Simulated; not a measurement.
# Zn3Ta3Ga3, r2SCAN0: a self-consistent calculation at fixed positions

Program: an electronic-structure code (development build), plane waves with its own PAW datasets. The cell is a known structure type with other elements put in, then strained and with its atoms displaced. It was generated, and needn't be a real material.

## Input

Lengths are in Å, energies in eV and positions fractional. Keys for the starting density, mixing and convergence are left out.

```yaml
crystal:
  lattice:
    - [3.486285, 5.96316, -0.021984]
    - [-3.502728, 5.972653, -0.024813]
    - [0.001724, -0.016467, 4.197926]
  atoms:
    - { symbol: Zn, position: [0.244149, 0.759015, 0.483463] }
    - { symbol: Zn, position: [0.749923, 0.999153, 0.48952] }
    - { symbol: Zn, position: [0.997763, 0.235825, 0.49935] }
    - { symbol: Ta, position: [0.562471, 0.437769, 0.989522] }
    - { symbol: Ta, position: [0.428758, 0.995287, 0.001497] }
    - { symbol: Ta, position: [0.004685, 0.565989, 0.987926] }
    - { symbol: Ga, position: [0.65876, 0.679194, 0.492442] }
    - { symbol: Ga, position: [0.327831, 0.342915, 0.511104] }
    - { symbol: Ga, position: [0.993604, 0.998103, 0.004108] }
kpoints:
  mp_grid: { grid: [2, 2, 3], shift: [0, 0, 0] }
magnetization:
  spin_polarized: false
scf:
  occupations: { method: gaussian, width: 0.2619 }
hamiltonian:
  pseudopotentials: { kind: paw }
  xc: r2scan0
basis:
  ecutwfc: 500
```

## Result

The hybrid ran on the mesh above. Its free energy and density were then corrected to a 3×3×4 mesh, by adding the change that an r2SCAN run showed between the two meshes.

- Free energy: -51156.4415 eV per cell, -5684.0491 eV per atom (its zero depends on the PAW datasets)
- Valence electrons: 114
- k-points at the start of the run: 8
- Spin: not polarised

Electrons near each atom are the smooth valence density's integral over a sphere (radii in Å: Zn 1.40, Ta 1.40, Ga 1.40). The spheres may overlap, only waves up to 11 Å⁻¹ are summed, and the values aren't ionic charges.

| Atom | Electrons |
|---|---|
| Zn 1 | 11.21 |
| Zn 2 | 11.21 |
| Zn 3 | 11.15 |
| Ta 4 | 10.66 |
| Ta 5 | 10.67 |
| Ta 6 | 10.67 |
| Ga 7 | 12.15 |
| Ga 8 | 12.12 |
| Ga 9 | 12.06 |

Long-wave Fourier components of the smooth valence density, as its integral over the cell times exp(-iG·r), in electrons:

| h k l | d, Å | Re | Im |
|---|---|---|---|
| 0 1 0 | 6.038 | 3.58 | 1.58 |
| 1 0 0 | 6.024 | 2.19 | -0.74 |
| 1 1 0 | 5.968 | 3.34 | 0.44 |
| 0 0 1 | 4.198 | -13.4 | -0.57 |
| 1 -1 0 | 3.494 | 12.4 | 8.67 |
| 1 2 0 | 3.462 | 12.4 | 3.04 |
| 0 1 -1 | 3.454 | 0.84 | 1.98 |
| 2 1 0 | 3.454 | 12.4 | -4.77 |
| 1 0 -1 | 3.449 | 3.60 | 0.22 |
| 1 1 -1 | 3.446 | 4.48 | 1.40 |
| 0 1 1 | 3.439 | 4.59 | -2.34 |
| 1 0 1 | 3.439 | 4.52 | -0.19 |
| 1 1 1 | 3.421 | 3.05 | -1.06 |
| 0 2 0 | 3.019 | 6.74 | 1.25 |

This state isn't known to be the ground state.
